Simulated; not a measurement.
# YbNi2Ga5MgSb, PBE: a self-consistent calculation at fixed positions

Program: an electronic-structure code (development build), plane waves with its own PAW datasets. The cell is a stack of two films. It was generated, and needn't be a real material.

## Input

Lengths are in Å, energies in eV and positions fractional. Keys for the starting density, mixing and convergence are left out.

```yaml
crystal:
  lattice:
    - [4.17253, 0.004728, 0.002027]
    - [0.004728, 4.172921, -0.004017]
    - [0.005005, -0.009919, 10.279711]
  atoms:
    - { symbol: Yb, position: [0.56988, 0.91668, 0.109454] }
    - { symbol: Ni, position: [0.512648, 0.853369, 0.408953] }
    - { symbol: Ga, position: [0.979973, 0.385853, 0.111501] }
    - { symbol: Ga, position: [0.118914, 0.88686, 0.312445] }
    - { symbol: Ga, position: [0.502407, 0.427743, 0.305429] }
    - { symbol: Ga, position: [0.052575, 0.829243, 0.533236] }
    - { symbol: Ga, position: [0.566838, 0.385362, 0.541667] }
    - { symbol: Ni, position: [0.453431, 0.583897, 0.722171] }
    - { symbol: Mg, position: [0.896602, 0.640096, 0.871829] }
    - { symbol: Sb, position: [0.404877, 0.088002, 0.843739] }
kpoints:
  mp_grid: { grid: [4, 4, 2], shift: [0.5, 0.5, 0.5] }
magnetization:
  spin_polarized: false
scf:
  occupations: { method: fermi_dirac, width: 0.0876 }
  lower_state_search: "off"
hamiltonian:
  pseudopotentials: { kind: paw }
  xc: pbe
basis:
  ecutwfc: 420
```

## Result

- Free energy: -52796.5832 eV per cell, -5279.6583 eV per atom (its zero depends on the PAW datasets)
- Energy extrapolated to zero smearing: -52796.5165 eV per cell
- Valence electrons: 150
- k-points at the start of the run: 16
- Spin: not polarised

Electrons near each atom are the smooth valence density's integral over a sphere (radii in Å: Yb 1.40, Ni 1.38, Ga 1.40, Mg 1.40, Sb 1.40). The spheres may overlap, only waves up to 11 Å⁻¹ are summed, and the values aren't ionic charges.

| Atom | Electrons |
|---|---|
| Yb 1 | 22.27 |
| Ni 2 | 18.68 |
| Ga 3 | 12.09 |
| Ga 4 | 12.88 |
| Ga 5 | 12.57 |
| Ga 6 | 12.12 |
| Ga 7 | 12.39 |
| Ni 8 | 18.03 |
| Mg 9 | 9.12 |
| Sb 10 | 13.33 |

Long-wave Fourier components of the smooth valence density, as its integral over the cell times exp(-iG·r), in electrons:

| h k l | d, Å | Re | Im |
|---|---|---|---|
| 0 0 1 | 10.280 | -9.21 | -13.7 |
| 0 0 2 | 5.140 | -4.33 | 2.68 |
| 0 1 0 | 4.173 | 4.70 | 27.7 |
| 1 0 0 | 4.173 | -42.5 | -1.16 |
| 0 1 -1 | 3.869 | 2.82 | 7.08 |
| 1 0 1 | 3.868 | 15.3 | 6.28 |
| 1 0 -1 | 3.865 | 3.89 | 11.1 |
| 0 1 1 | 3.864 | 8.38 | -30.3 |
| 0 0 3 | 3.427 | -16.5 | -22.8 |
| 0 1 -2 | 3.243 | 21.4 | -7.33 |
| 1 0 2 | 3.241 | 22.9 | 8.56 |
| 1 0 -2 | 3.238 | -0.32 | 16.8 |
| 0 1 2 | 3.237 | 5.11 | 9.84 |
| 1 1 0 | 2.954 | -1.17 | -7.94 |

This state isn't known to be the ground state.
